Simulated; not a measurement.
# In6PtCs2, r2SCANh: a self-consistent calculation at fixed positions

Program: an electronic-structure code (development build), plane waves with its own PAW datasets. The cell is a known structure type with other elements put in, at an estimated volume. It was generated, and needn't be a real material.

## Input

Lengths are in Å, energies in eV and positions fractional. Keys for the starting density, mixing and convergence are left out.

```yaml
crystal:
  lattice:
    - [0.0, 5.27651, 5.27651]
    - [5.27651, 0.0, 5.27651]
    - [5.27651, 5.27651, 0.0]
  atoms:
    - { symbol: In, position: [0.79, 0.21, 0.21] }
    - { symbol: In, position: [0.21, 0.79, 0.21] }
    - { symbol: In, position: [0.21, 0.79, 0.79] }
    - { symbol: In, position: [0.79, 0.21, 0.79] }
    - { symbol: In, position: [0.21, 0.21, 0.79] }
    - { symbol: In, position: [0.79, 0.79, 0.21] }
    - { symbol: Pt, position: [0.0, 0.0, 0.0] }
    - { symbol: Cs, position: [0.25, 0.25, 0.25] }
    - { symbol: Cs, position: [0.75, 0.75, 0.75] }
kpoints:
  mp_grid: { grid: [2, 2, 2], shift: [0, 0, 0] }
magnetization:
  spin_polarized: false
scf:
  occupations: { method: fermi_dirac }
hamiltonian:
  pseudopotentials: { kind: paw }
  xc: r2scanh
basis:
  ecutwfc: 500
```

## Result

The hybrid ran on the mesh above. Its free energy and density were then corrected to a 3×3×3 mesh, by adding the change that an r2SCAN run showed between the two meshes.

- Free energy: -57566.5027 eV per cell, -6396.2781 eV per atom (its zero depends on the PAW datasets)
- Valence electrons: 114
- k-points at the start of the run: 3
- Spin: not polarised

Electrons near each atom are the smooth valence density's integral over a sphere (radii in Å: In 1.40, Pt 1.40, Cs 1.40). The spheres may overlap, only waves up to 11 Å⁻¹ are summed, and the values aren't ionic charges.

| Atom | Electrons |
|---|---|
| In 1 | 11.80 |
| In 2 | 11.80 |
| In 3 | 11.80 |
| In 4 | 11.80 |
| In 5 | 11.80 |
| In 6 | 11.80 |
| Pt 7 | 18.82 |
| Cs 8 | 6.73 |
| Cs 9 | 6.73 |

Long-wave Fourier components of the smooth valence density, as its integral over the cell times exp(-iG·r), in electrons:

| h k l | d, Å | Re | Im |
|---|---|---|---|
| 0 0 1 | 6.093 | 32.2 | 0.00 |
| 0 1 0 | 6.093 | 32.2 | 0.00 |
| 1 0 0 | 6.093 | 32.2 | 0.00 |
| 1 1 1 | 6.093 | 32.2 | 0.00 |
| 0 1 1 | 5.277 | 27.1 | 0.00 |
| 1 0 1 | 5.277 | 27.1 | 0.00 |
| 1 1 0 | 5.277 | 27.1 | 0.00 |
| 0 1 -1 | 3.731 | 8.19 | 0.00 |
| 1 0 -1 | 3.731 | 8.19 | 0.00 |
| 1 1 2 | 3.731 | 8.19 | 0.00 |
| 1 -1 0 | 3.731 | 8.19 | 0.00 |
| 1 2 1 | 3.731 | 8.19 | 0.00 |
| 2 1 1 | 3.731 | 8.19 | 0.00 |
| 0 1 2 | 3.182 | 8.68 | 0.00 |

This state isn't known to be the ground state.
